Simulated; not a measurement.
# Hg4Cu4, a composed functional: a self-consistent calculation at fixed positions

Program: an electronic-structure code (development build), plane waves with its own PAW datasets. The cell is a known structure type with other elements put in, then strained and with its atoms displaced. It was generated, and needn't be a real material.

## Input

Lengths are in Å, energies in eV and positions fractional. Keys for the starting density, mixing and convergence are left out.

```yaml
crystal:
  lattice:
    - [7.047966, 0.007625, 0.004506]
    - [0.004491, 4.159419, 0.016636]
    - [0.003926, 0.024606, 6.13171]
  atoms:
    - { symbol: Hg, position: [0.166039, 0.242657, 0.140307] }
    - { symbol: Hg, position: [0.304189, 0.810864, 0.698466] }
    - { symbol: Hg, position: [0.646216, 0.228474, 0.338656] }
    - { symbol: Hg, position: [0.840469, 0.712017, 0.869048] }
    - { symbol: Cu, position: [0.04715, 0.229103, 0.612122] }
    - { symbol: Cu, position: [0.494654, 0.743096, 0.091352] }
    - { symbol: Cu, position: [0.554776, 0.272814, 0.903867] }
    - { symbol: Cu, position: [0.951278, 0.807161, 0.34649] }
kpoints:
  mp_grid: { grid: [3, 4, 3], shift: [0.0, 0.0, 0.0] }
magnetization:
  spin_polarized: false
scf:
  occupations: { method: tetrahedron }
  lower_state_search: "off"
hamiltonian:
  pseudopotentials: { kind: paw }
  xc:
    exchange: { pbe: { weight: 1.0, kappa: 1.101, mu: 0.199 } }
    correlation: { pbe: { weight: 1.0, beta: 0.0709 } }
basis:
  ecutwfc: 420
```

## Result

- Free energy: -81603.7029 eV per cell, -10200.4629 eV per atom (its zero depends on the PAW datasets)
- Valence electrons: 156
- k-points at the start of the run: 19
- Spin: not polarised

Electrons near each atom are the smooth valence density's integral over a sphere (radii in Å: Hg 1.40, Cu 1.40). The spheres may overlap, only waves up to 11 Å⁻¹ are summed, and the values aren't ionic charges.

| Atom | Electrons |
|---|---|
| Hg 1 | 18.50 |
| Hg 2 | 18.52 |
| Hg 3 | 18.48 |
| Hg 4 | 18.50 |
| Cu 5 | 18.22 |
| Cu 6 | 18.40 |
| Cu 7 | 18.36 |
| Cu 8 | 18.21 |

Long-wave Fourier components of the smooth valence density, as its integral over the cell times exp(-iG·r), in electrons:

| h k l | d, Å | Re | Im |
|---|---|---|---|
| 1 0 0 | 7.048 | 1.29 | 2.56 |
| 0 0 1 | 6.132 | 14.1 | -1.56 |
| 1 0 1 | 4.629 | -22.1 | 4.16 |
| 1 0 -1 | 4.623 | -38.9 | 2.83 |
| 0 1 0 | 4.159 | 9.79 | -2.15 |
| 1 1 0 | 3.585 | 2.13 | -4.07 |
| 1 -1 0 | 3.579 | 9.10 | -9.05 |
| 2 0 0 | 3.524 | 25.6 | -12.8 |
| 0 1 1 | 3.455 | -17.3 | 3.69 |
| 0 1 -1 | 3.429 | -5.83 | 10.9 |
| 1 1 1 | 3.105 | -1.39 | -0.71 |
| 1 -1 -1 | 3.099 | 6.57 | 8.08 |
| 1 1 -1 | 3.085 | -28.4 | -4.54 |
| 1 -1 1 | 3.082 | 15.5 | -12.3 |

This state isn't known to be the ground state.
